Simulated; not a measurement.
# Sn3NiSr, a composed functional: a self-consistent calculation at fixed positions

Program: an electronic-structure code (development build), plane waves with its own PAW datasets. The cell is a crystal's, with a point defect. It was generated, and needn't be a real material.

## Input

Lengths are in Å, energies in eV and positions fractional. Keys for the starting density, mixing and convergence are left out.

```yaml
crystal:
  lattice:
    - [0.012536, 4.920624, 0.000295]
    - [4.757867, 0.012536, -0.033024]
    - [2.423102, 2.466242, -5.420647]
  atoms:
    - { symbol: Sn, position: [0.747169, 0.29569, 0.497268], spin: 0.0 }
    - { symbol: Sn, position: [0.235134, 0.725732, 0.533048], spin: 0.0 }
    - { symbol: Ni, position: [0.430225, 0.433816, 0.110673], spin: 2.0 }
    - { symbol: Sn, position: [0.670608, 0.649107, 0.688035], spin: 0.0 }
    - { symbol: Sr, position: [0.007542, 0.996377, 0.010246], spin: 0.0 }
kpoints:
  mp_grid: { grid: [2, 3, 2], shift: [0, 0, 0] }
magnetization:
  spin_polarized: true
scf:
  occupations: { method: fermi_dirac, width: 0.0142 }
hamiltonian:
  pseudopotentials: { kind: paw }
  xc:
    exchange: pbe
    correlation: pbe
    exx: [{ coeff: 0.215, omega: 0.951 }, { coeff: 0.119 }]
basis:
  ecutwfc: 420
```

## Result

The hybrid ran on the mesh above. Its free energy and density were then corrected to a 4×4×4 mesh, by adding the change that a PBE run showed between the two meshes.

- Free energy: -27463.6036 eV per cell, -5492.7207 eV per atom (its zero depends on the PAW datasets)
- Valence electrons: 70
- k-points at the start of the run: 8
- Spin: collinear
- Total spin moment of the cell: about 0.0 μB

Electrons near each atom are the smooth valence density's integral over a sphere (radii in Å: Sn 1.40, Ni 1.38, Sr 1.40). The spheres may overlap, only waves up to 11 Å⁻¹ are summed, and the values aren't ionic charges. The spin moments are the program's own, from other spheres that don't overlap.

| Atom | Electrons | Spin moment, μB |
|---|---|---|
| Sn 1 | 12.46 | 0.01 |
| Sn 2 | 12.38 | 0.03 |
| Ni 3 | 17.46 | 0.01 |
| Sn 4 | 12.83 | 0.00 |
| Sr 5 | 8.00 | 0.01 |

Long-wave Fourier components of the smooth valence density, as the integral over the cell of the density times exp(-iG·r), in electrons:

| h k l | d, Å | Re | Im |
|---|---|---|---|
| 0 0 1 | 5.404 | -7.08 | 1.79 |
| 1 0 0 | 4.479 | -12.0 | 2.40 |
| 1 0 1 | 4.478 | -13.9 | -5.09 |
| 0 1 1 | 4.377 | -11.9 | -5.31 |
| 0 1 0 | 4.332 | -18.7 | 2.56 |
| 1 1 1 | 3.429 | 10.8 | 3.30 |
| 1 -1 0 | 3.411 | 11.0 | -3.45 |
| 1 1 2 | 2.909 | 28.8 | -3.20 |
| 1 0 -1 | 2.907 | 4.19 | -11.6 |
| 1 0 2 | 2.906 | 1.16 | 8.25 |
| 1 -1 -1 | 2.898 | 25.9 | 5.34 |
| 0 1 2 | 2.892 | 4.62 | 9.37 |
| 1 1 0 | 2.882 | 25.0 | 2.64 |
| 1 -1 1 | 2.872 | 27.8 | -0.84 |

This state isn't known to be the ground state. The atoms' spin moments are those before the correction to the finer mesh.
